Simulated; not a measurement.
# Sr4Sn2S8, r2SCAN: a self-consistent calculation at fixed positions

Program: an electronic-structure code (development build), plane waves with its own PAW datasets. The cell is disordered. It was generated, and needn't be a real material.

## Input

Lengths are in Å, energies in eV and positions fractional. Keys for the starting density, mixing and convergence are left out.

```yaml
crystal:
  lattice:
    - [7.280958, 1.068162, 0.681409]
    - [0.465828, 7.559346, -0.051891]
    - [-1.008189, -0.695487, 7.445427]
  atoms:
    - { symbol: Sr, position: [0.796191, 0.791914, 0.82652] }
    - { symbol: Sr, position: [0.330646, 0.542695, 0.451747] }
    - { symbol: Sr, position: [0.393553, 0.0389, 0.473839] }
    - { symbol: Sr, position: [0.94973, 0.245622, 0.868645] }
    - { symbol: Sn, position: [0.291576, 0.795014, 0.093082] }
    - { symbol: Sn, position: [0.668016, 0.557922, 0.151484] }
    - { symbol: S, position: [0.872729, 0.091567, 0.469149] }
    - { symbol: S, position: [0.197446, 0.861765, 0.747341] }
    - { symbol: S, position: [0.768487, 0.478732, 0.509603] }
    - { symbol: S, position: [0.031709, 0.299991, 0.304761] }
    - { symbol: S, position: [0.632542, 0.209083, 0.221794] }
    - { symbol: S, position: [0.901556, 0.745337, 0.41277] }
    - { symbol: S, position: [0.434002, 0.45153, 0.858462] }
    - { symbol: S, position: [0.043426, 0.571136, 0.123273] }
kpoints:
  mp_grid: { grid: [3, 3, 3], shift: [0.5, 0.5, 0.0] }
magnetization:
  spin_polarized: false
scf:
  occupations: { method: fermi_dirac }
  lower_state_search: "off"
hamiltonian:
  pseudopotentials: { kind: paw }
  xc: r2scan
basis:
  ecutwfc: 500
```

## Result

- Free energy: -33551.7252 eV per cell, -2396.5518 eV per atom (its zero depends on the PAW datasets)
- Energy extrapolated to zero smearing: -33551.5937 eV per cell
- Valence electrons: 116
- k-points at the start of the run: 14
- Spin: not polarised

Electrons near each atom are the smooth valence density's integral over a sphere (radii in Å: Sr 1.40, Sn 1.40, S 1.32). The spheres may overlap, only waves up to 11 Å⁻¹ are summed, and the values aren't ionic charges.

| Atom | Electrons |
|---|---|
| Sr 1 | 7.94 |
| Sr 2 | 7.98 |
| Sr 3 | 7.93 |
| Sr 4 | 7.93 |
| Sn 5 | 12.10 |
| Sn 6 | 12.13 |
| S 7 | 5.06 |
| S 8 | 5.23 |
| S 9 | 5.18 |
| S 10 | 5.16 |
| S 11 | 5.12 |
| S 12 | 5.13 |
| S 13 | 5.11 |
| S 14 | 5.25 |

Long-wave Fourier components of the smooth valence density, as the integral over the cell of the density times exp(-iG·r), in electrons:

| h k l | d, Å | Re | Im |
|---|---|---|---|
| 0 0 1 | 7.498 | 2.26 | -15.4 |
| 0 1 0 | 7.378 | -13.6 | 12.7 |
| 1 0 0 | 7.231 | 2.40 | 3.10 |
| 1 1 0 | 5.773 | 13.2 | -13.9 |
| 0 1 -1 | 5.538 | -8.09 | -1.41 |
| 1 0 -1 | 5.293 | -0.64 | -6.03 |
| 1 0 1 | 5.121 | 1.05 | 6.73 |
| 0 1 1 | 5.019 | -5.94 | 20.4 |
| 1 1 -1 | 4.821 | 13.5 | -8.43 |
| 1 -1 0 | 4.715 | -4.24 | -5.17 |
| 1 1 1 | 4.362 | 2.01 | -9.81 |
| 1 -1 1 | 4.067 | -6.97 | 9.71 |
| 1 -1 -1 | 3.919 | 2.16 | -9.44 |
| 0 0 2 | 3.749 | 4.89 | 2.22 |

This state isn't known to be the ground state.
